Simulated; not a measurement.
# O6Ga2In2, LDA: a self-consistent calculation at fixed positions

Program: an electronic-structure code (development build), plane waves with its own PAW datasets. The cell is a slab in vacuum. It was generated, and needn't be a real material.

## Input

Lengths are in Å, energies in eV and positions fractional. Keys for the starting density, mixing and convergence are left out.

```yaml
crystal:
  lattice:
    - [3.377035, 0.0, 0.0]
    - [0.239035, 12.216241, 0.0]
    - [0.0, 0.0, 19.03998807]
  atoms:
    - { symbol: O, position: [0.402963, 0.077615, 0.44642885] }
    - { symbol: O, position: [0.913879, 0.582215, 0.49595462] }
    - { symbol: O, position: [0.388598, 0.409489, 0.44794583] }
    - { symbol: O, position: [0.91175, 0.917619, 0.49554846] }
    - { symbol: O, position: [0.4108, 0.254424, 0.54669029] }
    - { symbol: O, position: [0.397938, 0.761145, 0.54526323] }
    - { symbol: Ga, position: [0.409261, 0.256242, 0.45074674] }
    - { symbol: Ga, position: [0.903543, 0.741274, 0.4958598] }
    - { symbol: In, position: [0.42755, 0.002537, 0.53995074] }
    - { symbol: In, position: [0.419052, 0.499583, 0.55357115] }
kpoints:
  mp_grid: { grid: [5, 2, 1], shift: [0.0, 0.5, 0.0] }
magnetization:
  spin_polarized: false
scf:
  occupations: { method: fermi_dirac }
  lower_state_search: "off"
hamiltonian:
  pseudopotentials: { kind: paw }
  xc: lda
efield:
  axis: 3
  dipole_correction: true
basis:
  ecutwfc: 420
```

## Result

- Free energy: -21647.3036 eV per cell, -2164.7304 eV per atom (its zero depends on the PAW datasets)
- Energy extrapolated to zero smearing: -21647.1715 eV per cell
- Valence electrons: 88
- k-points at the start of the run: 5
- Spin: not polarised

Electrons near each atom are the smooth valence density's integral over a sphere (radii in Å: O 0.95, Ga 1.40, In 1.40). The spheres may overlap, only waves up to 11 Å⁻¹ are summed, and the values aren't ionic charges.

| Atom | Electrons |
|---|---|
| O 1 | 5.42 |
| O 2 | 5.52 |
| O 3 | 5.43 |
| O 4 | 5.51 |
| O 5 | 5.40 |
| O 6 | 5.53 |
| Ga 7 | 12.40 |
| Ga 8 | 12.35 |
| In 9 | 11.52 |
| In 10 | 11.26 |

Long-wave Fourier components of the smooth valence density, as its integral over the cell times exp(-iG·r), in electrons:

| h k l | d, Å | Re | Im |
|---|---|---|---|
| 0 0 1 | 19.040 | -84.1 | 2.28 |
| 0 1 0 | 12.216 | -0.71 | -0.41 |
| 0 1 1 | 10.282 | -4.68 | -1.44 |
| 0 1 -1 | 10.282 | 5.51 | 0.39 |
| 0 0 2 | 9.520 | 73.2 | -4.07 |
| 0 1 2 | 7.509 | 9.76 | 4.62 |
| 0 1 -2 | 7.509 | -9.00 | 1.64 |
| 0 0 3 | 6.347 | -57.5 | 5.08 |
| 0 2 0 | 6.108 | -0.84 | 0.95 |
| 0 2 1 | 5.816 | 1.27 | 3.52 |
| 0 2 -1 | 5.816 | 1.08 | -5.22 |
| 0 1 3 | 5.632 | -13.6 | -8.37 |
| 0 1 -3 | 5.632 | 10.8 | -5.38 |
| 0 2 2 | 5.141 | -2.25 | -7.49 |

This state isn't known to be the ground state.
